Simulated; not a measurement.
# Sr2H2I2, r2SCAN: a self-consistent calculation at fixed positions

Program: an electronic-structure code (development build), plane waves with its own PAW datasets. The cell is strained, with displaced atoms. It was generated, and needn't be a real material.

## Input

Lengths are in Å, energies in eV and positions fractional. Keys for the starting density, mixing and convergence are left out.

```yaml
crystal:
  lattice:
    - [4.545503, 0.095677, -0.164838]
    - [0.095677, 4.245517, 0.061928]
    - [-0.318664, 0.119718, 8.55296]
  atoms:
    - { symbol: Sr, position: [0.038161, 0.464014, 0.19513] }
    - { symbol: Sr, position: [0.491497, 0.029419, 0.804969] }
    - { symbol: H, position: [0.036614, 0.04254, 0.992477] }
    - { symbol: H, position: [0.508529, 0.468244, 0.000336] }
    - { symbol: I, position: [0.03713, 0.540352, 0.70273] }
    - { symbol: I, position: [0.49189, 0.001603, 0.297233] }
kpoints:
  mp_grid: { grid: [4, 4, 2], shift: [0.0, 0.5, 0.5] }
magnetization:
  spin_polarized: false
scf:
  occupations: { method: fermi_dirac, width: 0.0188 }
  lower_state_search: "off"
hamiltonian:
  pseudopotentials: { kind: paw }
  xc: r2scan
basis:
  ecutwfc: 500
```

## Result

- Free energy: -22204.7577 eV per cell, -3700.7930 eV per atom (its zero depends on the PAW datasets)
- Energy extrapolated to zero smearing: -22204.7577 eV per cell
- Valence electrons: 56
- k-points at the start of the run: 16
- Spin: not polarised

Electrons near each atom are the smooth valence density's integral over a sphere (radii in Å: Sr 1.40, H 0.66, I 1.40). The spheres may overlap, only waves up to 11 Å⁻¹ are summed, and the values aren't ionic charges.

| Atom | Electrons |
|---|---|
| Sr 1 | 8.02 |
| Sr 2 | 8.00 |
| H 3 | 0.62 |
| H 4 | 0.62 |
| I 5 | 15.22 |
| I 6 | 15.23 |

Long-wave Fourier components of the smooth valence density, as its integral over the cell times exp(-iG·r), in electrons:

| h k l | d, Å | Re | Im |
|---|---|---|---|
| 0 0 1 | 8.533 | -1.19 | 0.06 |
| 1 0 0 | 4.533 | -0.55 | -5.91 |
| 0 0 2 | 4.266 | -29.2 | 0.09 |
| 0 1 0 | 4.241 | 0.45 | 0.05 |
| 1 0 -1 | 4.132 | -1.12 | -12.2 |
| 1 0 1 | 3.885 | 1.10 | 12.5 |
| 0 1 1 | 3.846 | -3.38 | -14.2 |
| 0 1 -1 | 3.752 | 3.12 | 9.84 |
| 1 0 -2 | 3.229 | 1.99 | 21.8 |
| 1 1 0 | 3.169 | -28.1 | 4.95 |
| 0 1 2 | 3.055 | 1.09 | 16.4 |
| 1 -1 0 | 3.029 | -27.4 | -0.03 |
| 1 1 -1 | 2.999 | 9.45 | -2.52 |
| 1 0 2 | 2.997 | -1.25 | -13.6 |

This state isn't known to be the ground state.
